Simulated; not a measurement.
# Si4Pr2, PBE: a self-consistent calculation at fixed positions

Program: an electronic-structure code (development build), plane waves with its own PAW datasets. The cell is a known structure type with other elements put in, at an estimated volume. It was generated, and needn't be a real material.

## Input

Lengths are in Å, energies in eV and positions fractional. Keys for the starting density, mixing and convergence are left out.

```yaml
crystal:
  lattice:
    - [0.0, 4.110024, 0.0]
    - [4.110024, 0.0, 0.0]
    - [2.055012, 2.055012, -6.843448]
  atoms:
    - { symbol: Si, position: [0.4167, 0.4167, 0.1666] }
    - { symbol: Si, position: [0.1667, 0.6667, 0.6666] }
    - { symbol: Si, position: [0.3333, 0.8333, 0.3334] }
    - { symbol: Si, position: [0.5833, 0.5833, 0.8334] }
    - { symbol: Pr, position: [0.0, 0.0, 0.0] }
    - { symbol: Pr, position: [0.75, 0.25, 0.5] }
kpoints:
  mp_grid: { grid: [5, 5, 3], shift: [0.0, 0.0, 0.0] }
magnetization:
  spin_polarized: false
scf:
  occupations: { method: cold, width: 0.0122 }
  lower_state_search: "off"
hamiltonian:
  pseudopotentials: { kind: paw }
  xc: pbe
basis:
  ecutwfc: 420
```

## Result

- Free energy: -16415.2657 eV per cell, -2735.8776 eV per atom (its zero depends on the PAW datasets)
- Energy extrapolated to zero smearing: -16415.2656 eV per cell
- Valence electrons: 42
- k-points at the start of the run: 24
- Spin: not polarised

Electrons near each atom are the smooth valence density's integral over a sphere (radii in Å: Si 1.40, Pr 1.40). The spheres may overlap, only waves up to 11 Å⁻¹ are summed, and the values aren't ionic charges.

| Atom | Electrons |
|---|---|
| Si 1 | 3.68 |
| Si 2 | 3.68 |
| Si 3 | 3.68 |
| Si 4 | 3.68 |
| Pr 5 | 10.50 |
| Pr 6 | 10.50 |

Long-wave Fourier components of the smooth valence density, as its integral over the cell times exp(-iG·r), in electrons:

| h k l | d, Å | Re | Im |
|---|---|---|---|
| 0 1 0 | 3.936 | 4.37 | -4.37 |
| 0 1 1 | 3.936 | 4.37 | 4.37 |
| 1 0 0 | 3.936 | 4.37 | 4.37 |
| 1 0 1 | 3.936 | 4.37 | -4.37 |
| 0 0 2 | 3.422 | 10.2 | 0.00 |
| 0 1 2 | 3.054 | 5.66 | -5.66 |
| 0 1 -1 | 3.054 | 5.66 | 5.66 |
| 1 0 2 | 3.054 | 5.66 | 5.66 |
| 1 0 -1 | 3.054 | 5.66 | -5.66 |
| 1 1 0 | 2.675 | 10.6 | 0.00 |
| 1 1 2 | 2.675 | 10.6 | 0.00 |
| 1 -1 1 | 2.675 | 10.6 | 0.00 |
| 1 -1 -1 | 2.675 | 10.6 | 0.00 |
| 0 1 3 | 2.278 | 3.85 | 3.85 |

This state isn't known to be the ground state.
